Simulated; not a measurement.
# Ag5Bi2O6, PBEsol: a self-consistent calculation at fixed positions

Program: an electronic-structure code (development build), plane waves with its own PAW datasets. The cell is a known structure type with other elements put in, at an estimated volume. It was generated, and needn't be a real material.

## Input

Lengths are in Å, energies in eV and positions fractional. Keys for the starting density, mixing and convergence are left out.

```yaml
crystal:
  lattice:
    - [2.989352, 5.177706, 0.0]
    - [-2.989352, 5.177706, 0.0]
    - [0.0, 0.0, 6.476284]
  atoms:
    - { symbol: Ag, position: [0.0, 0.0, 0.2412] }
    - { symbol: Ag, position: [0.0, 0.0, 0.7588] }
    - { symbol: Bi, position: [0.6667, 0.6666, 0.5] }
    - { symbol: Bi, position: [0.3333, 0.3334, 0.5] }
    - { symbol: Ag, position: [0.5, 0.5, 0.0] }
    - { symbol: Ag, position: [0.0, 0.5, 0.0] }
    - { symbol: Ag, position: [0.5, 0.0, 0.0] }
    - { symbol: O, position: [0.6208, 0.3792, 0.6892] }
    - { symbol: O, position: [0.0, 0.6208, 0.6892] }
    - { symbol: O, position: [0.3792, 0.0, 0.6892] }
    - { symbol: O, position: [0.0, 0.3792, 0.3108] }
    - { symbol: O, position: [0.3792, 0.6208, 0.3108] }
    - { symbol: O, position: [0.6208, 0.0, 0.3108] }
kpoints:
  mp_grid: { grid: [4, 4, 3], shift: [0.0, 0.0, 0.0] }
magnetization:
  spin_polarized: false
scf:
  occupations: { method: methfessel_paxton, width: 0.0284 }
  lower_state_search: "off"
hamiltonian:
  pseudopotentials: { kind: paw }
  xc: pbesol
basis:
  ecutwfc: 420
```

## Result

- Free energy: -65451.4730 eV per cell, -5034.7287 eV per atom (its zero depends on the PAW datasets)
- Energy extrapolated to zero smearing: -65451.4728 eV per cell
- Valence electrons: 161
- k-points at the start of the run: 17
- Spin: not polarised

Electrons near each atom are the smooth valence density's integral over a sphere (radii in Å: Ag 1.40, Bi 1.40, O 0.95). The spheres may overlap, only waves up to 11 Å⁻¹ are summed, and the values aren't ionic charges.

| Atom | Electrons |
|---|---|
| Ag 1 | 17.92 |
| Ag 2 | 17.92 |
| Bi 3 | 12.89 |
| Bi 4 | 12.89 |
| Ag 5 | 18.06 |
| Ag 6 | 18.06 |
| Ag 7 | 18.06 |
| O 8 | 5.60 |
| O 9 | 5.60 |
| O 10 | 5.60 |
| O 11 | 5.60 |
| O 12 | 5.60 |
| O 13 | 5.60 |

Long-wave Fourier components of the smooth valence density, as its integral over the cell times exp(-iG·r), in electrons:

| h k l | d, Å | Re | Im |
|---|---|---|---|
| 0 0 1 | 6.476 | 15.6 | 0.00 |
| 0 1 0 | 5.178 | -0.17 | 0.00 |
| 1 1 0 | 5.178 | -0.15 | 0.00 |
| 1 0 0 | 5.178 | -0.15 | 0.00 |
| 0 1 1 | 4.044 | -1.45 | 0.00 |
| 0 1 -1 | 4.044 | -1.45 | 0.00 |
| 1 1 1 | 4.044 | -1.46 | 0.00 |
| 1 1 -1 | 4.044 | -1.46 | 0.00 |
| 1 0 1 | 4.044 | -1.46 | 0.00 |
| 1 0 -1 | 4.044 | -1.46 | 0.00 |
| 0 0 2 | 3.238 | 10.2 | 0.00 |
| 1 2 0 | 2.989 | 15.9 | 0.00 |
| 1 -1 0 | 2.989 | 15.9 | 0.00 |
| 2 1 0 | 2.989 | 15.9 | 0.00 |

This state isn't known to be the ground state.
